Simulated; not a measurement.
# Li2P2H4O4, a composed functional: a self-consistent calculation at fixed positions

Program: an electronic-structure code (development build), plane waves with its own PAW datasets. The cell is strained, with displaced atoms. It was generated, and needn't be a real material.

## Input

Lengths are in Å, energies in eV and positions fractional. Keys for the starting density, mixing and convergence are left out.

```yaml
crystal:
  lattice:
    - [-0.006177, 5.457406, 0.002809]
    - [4.812849, -2.734144, -0.006969]
    - [2.115271, -0.005671, -6.385388]
  atoms:
    - { symbol: Li, position: [0.228577, 0.994262, 4.5e-05] }
    - { symbol: Li, position: [0.769736, 0.015407, 0.997889] }
    - { symbol: P, position: [0.835663, 0.630266, 0.735839] }
    - { symbol: P, position: [0.176395, 0.385141, 0.277023] }
    - { symbol: H, position: [0.669168, 0.722975, 0.597131] }
    - { symbol: H, position: [0.963292, 0.295463, 0.410866] }
    - { symbol: H, position: [0.36705, 0.328693, 0.415866] }
    - { symbol: H, position: [0.078434, 0.701442, 0.556181] }
    - { symbol: O, position: [0.91012, 0.817459, 0.846399] }
    - { symbol: O, position: [0.088439, 0.196048, 0.112826] }
    - { symbol: O, position: [0.65793, 0.284269, 0.850232] }
    - { symbol: O, position: [0.35655, 0.706731, 0.152436] }
kpoints:
  mp_grid: { grid: [4, 4, 3], shift: [0.5, 0.0, 0.5] }
magnetization:
  spin_polarized: false
scf:
  occupations: { method: fermi_dirac }
  lower_state_search: "off"
hamiltonian:
  pseudopotentials: { kind: paw }
  xc: { exchange: r2scan, correlation: pbesol }
basis:
  ecutwfc: 500
```

## Result

- Free energy: -4283.5772 eV per cell, -356.9648 eV per atom (its zero depends on the PAW datasets)
- Energy extrapolated to zero smearing: -4283.5772 eV per cell
- Valence electrons: 44
- k-points at the start of the run: 24
- Spin: not polarised

Electrons near each atom are the smooth valence density's integral over a sphere (radii in Å: Li 1.40, P 1.39, H 0.66, O 0.95). The spheres may overlap, only waves up to 11 Å⁻¹ are summed, and the values aren't ionic charges.

| Atom | Electrons |
|---|---|
| Li 1 | 3.26 |
| Li 2 | 3.61 |
| P 3 | 8.19 |
| P 4 | 7.26 |
| H 5 | 0.76 |
| H 6 | 0.90 |
| H 7 | 0.73 |
| H 8 | 0.66 |
| O 9 | 6.17 |
| O 10 | 5.84 |
| O 11 | 5.84 |
| O 12 | 5.93 |

Long-wave Fourier components of the smooth valence density, as its integral over the cell times exp(-iG·r), in electrons:

| h k l | d, Å | Re | Im |
|---|---|---|---|
| 0 0 1 | 6.383 | 15.3 | 0.92 |
| 1 -1 0 | 4.688 | 4.34 | 1.21 |
| 1 0 0 | 4.680 | 6.88 | 0.13 |
| 0 1 0 | 4.564 | 0.73 | -0.12 |
| 0 1 1 | 4.433 | 2.73 | -0.20 |
| 1 -1 -1 | 4.111 | -15.1 | 0.27 |
| 1 0 1 | 4.102 | -14.2 | 1.19 |
| 1 -1 1 | 3.515 | 16.0 | 1.35 |
| 1 0 -1 | 3.514 | 16.6 | -1.06 |
| 0 1 -1 | 3.258 | 8.93 | -2.27 |
| 0 0 2 | 3.192 | -2.13 | 0.20 |
| 0 1 2 | 3.118 | 9.06 | -2.37 |
| 1 -1 -2 | 2.864 | -9.35 | 1.36 |
| 1 0 2 | 2.860 | -9.35 | -1.09 |

This state isn't known to be the ground state.
